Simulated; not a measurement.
# SiC3H8, r2SCAN: a self-consistent calculation at fixed positions

Program: an electronic-structure code (development build), plane waves with its own PAW datasets. The system is an isolated atom, molecule or cluster in a periodic box.

## Input

Lengths are in Å, energies in eV and positions fractional. Keys for the starting density, mixing and convergence are left out.

```yaml
crystal:
  lattice:
    - [12.293462, 0.0, 0.0]
    - [0.0, 13.274639, 0.0]
    - [0.0, 0.0, 13.58242]
  atoms:
    - { symbol: Si, position: [0.489525269, 0.408419036, 0.425081395] }
    - { symbol: C, position: [0.568487622, 0.528024692, 0.440153011] }
    - { symbol: C, position: [0.561720264, 0.58333912, 0.519958513] }
    - { symbol: C, position: [0.489303779, 0.553705863, 0.605855565] }
    - { symbol: H, position: [0.49739947, 0.349775056, 0.510444525] }
    - { symbol: H, position: [0.527519962, 0.354011076, 0.34184908] }
    - { symbol: H, position: [0.377691626, 0.433051672, 0.407525556] }
    - { symbol: H, position: [0.622308374, 0.552314621, 0.382321016] }
    - { symbol: H, position: [0.606550145, 0.650224944, 0.525912852] }
    - { symbol: H, position: [0.407265908, 0.541220819, 0.577858033] }
    - { symbol: H, position: [0.488520506, 0.612823451, 0.65815092] }
    - { symbol: H, position: [0.516320358, 0.486530393, 0.640346159] }
kpoints:
  mp_grid: { grid: [1, 1, 1], shift: [0.0, 0.0, 0.0] }
magnetization:
  spin_polarized: false
scf:
  occupations: { method: gaussian, width: 0.0108 }
  lower_state_search: "off"
hamiltonian:
  pseudopotentials: { kind: paw }
  xc: r2scan
basis:
  ecutwfc: 500
```

## Result

- Free energy: -1521.5499 eV per cell, -126.7958 eV per atom (its zero depends on the PAW datasets)
- Energy extrapolated to zero smearing: -1521.5499 eV per cell
- Valence electrons: 24
- k-points at the start of the run: 1
- Spin: not polarised

Electrons near each atom are the smooth valence density's integral over a sphere (radii in Å: Si 1.40, C 1.06, H 0.66). The spheres may overlap, only waves up to 11 Å⁻¹ are summed, and the values aren't ionic charges.

| Atom | Electrons |
|---|---|
| Si 1 | 4.36 |
| C 2 | 4.58 |
| C 3 | 4.69 |
| C 4 | 4.72 |
| H 5 | 0.79 |
| H 6 | 0.77 |
| H 7 | 0.76 |
| H 8 | 0.89 |
| H 9 | 0.94 |
| H 10 | 0.88 |
| H 11 | 0.92 |
| H 12 | 0.91 |

Long-wave Fourier components of the smooth valence density, as its integral over the cell times exp(-iG·r), in electrons:

| h k l | d, Å | Re | Im |
|---|---|---|---|
| 0 0 1 | 13.582 | -20.0 | -0.06 |
| 0 1 0 | 13.275 | -20.2 | 1.77 |
| 1 0 0 | 12.293 | -21.5 | 2.80 |
| 0 1 1 | 9.493 | 13.9 | -1.93 |
| 0 1 -1 | 9.493 | 19.8 | -1.52 |
| 1 0 1 | 9.114 | 18.6 | -2.95 |
| 1 0 -1 | 9.114 | 17.0 | -2.29 |
| 1 1 0 | 9.020 | 16.5 | -3.78 |
| 1 -1 0 | 9.020 | 19.8 | -0.90 |
| 1 1 1 | 7.514 | -11.5 | 4.46 |
| 1 1 -1 | 7.514 | -15.4 | 2.72 |
| 1 -1 1 | 7.514 | -20.1 | 1.03 |
| 1 -1 -1 | 7.514 | -13.1 | 0.55 |
| 0 0 2 | 6.791 | 10.7 | 0.35 |

This state isn't known to be the ground state.
